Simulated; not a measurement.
# Bi4Se4Te2, r2SCAN: a self-consistent calculation at fixed positions

Program: an electronic-structure code (development build), plane waves with its own PAW datasets. The cell is strained, with displaced atoms. It was generated, and needn't be a real material.

## Input

Lengths are in Å, energies in eV and positions fractional. Keys for the starting density, mixing and convergence are left out.

```yaml
crystal:
  lattice:
    - [6.564104, 3.878068, 0.00375]
    - [-2.141562, 3.797574, 0.043195]
    - [2.142242, 1.382058, 9.728578]
  atoms:
    - { symbol: Bi, position: [0.085625, 0.476073, 0.214222] }
    - { symbol: Bi, position: [0.62244, 0.987763, 0.201742] }
    - { symbol: Bi, position: [0.412167, 0.037948, 0.813212] }
    - { symbol: Bi, position: [0.903683, 0.520666, 0.803591] }
    - { symbol: Se, position: [0.300595, 0.56842, 0.618842] }
    - { symbol: Se, position: [0.83235, 0.010783, 0.625935] }
    - { symbol: Se, position: [0.195578, 0.034518, 0.413011] }
    - { symbol: Se, position: [0.701719, 0.493069, 0.369453] }
    - { symbol: Te, position: [0.979233, 0.93228, 0.009785] }
    - { symbol: Te, position: [0.484447, 0.541793, 0.998827] }
kpoints:
  mp_grid: { grid: [3, 4, 2], shift: [0.0, 0.0, 0.5] }
magnetization:
  spin_polarized: false
scf:
  occupations: { method: fermi_dirac }
  lower_state_search: "off"
hamiltonian:
  pseudopotentials: { kind: paw }
  xc: r2scan
basis:
  ecutwfc: 500
```

## Result

- Free energy: -85547.5597 eV per cell, -8554.7560 eV per atom (its zero depends on the PAW datasets)
- Energy extrapolated to zero smearing: -85547.5522 eV per cell
- Valence electrons: 156
- k-points at the start of the run: 12
- Spin: not polarised

Electrons near each atom are the smooth valence density's integral over a sphere (radii in Å: Bi 1.40, Se 1.40, Te 1.40). The spheres may overlap, only waves up to 11 Å⁻¹ are summed, and the values aren't ionic charges.

| Atom | Electrons |
|---|---|
| Bi 1 | 12.60 |
| Bi 2 | 12.64 |
| Bi 3 | 12.63 |
| Bi 4 | 12.63 |
| Se 5 | 14.74 |
| Se 6 | 14.78 |
| Se 7 | 14.72 |
| Se 8 | 14.84 |
| Te 9 | 14.18 |
| Te 10 | 14.15 |

Long-wave Fourier components of the smooth valence density, as its integral over the cell times exp(-iG·r), in electrons:

| h k l | d, Å | Re | Im |
|---|---|---|---|
| 0 0 1 | 9.726 | 1.53 | 0.48 |
| 1 0 0 | 7.374 | 4.64 | 2.36 |
| 1 0 1 | 6.758 | 0.92 | 4.67 |
| 1 0 -1 | 5.268 | -8.47 | 4.99 |
| 0 0 2 | 4.863 | -4.57 | 0.83 |
| 1 0 2 | 4.635 | -0.94 | -14.2 |
| 0 1 0 | 4.358 | 0.07 | 7.42 |
| 0 1 1 | 4.008 | -6.05 | 9.61 |
| 0 1 -1 | 3.947 | 2.50 | 3.56 |
| 2 0 1 | 3.780 | -2.98 | 8.22 |
| 1 1 0 | 3.776 | 7.38 | 1.98 |
| 1 -1 0 | 3.728 | 7.10 | 1.67 |
| 1 1 1 | 3.709 | -16.8 | 13.9 |
| 2 0 0 | 3.687 | -1.83 | 7.58 |

This state isn't known to be the ground state.
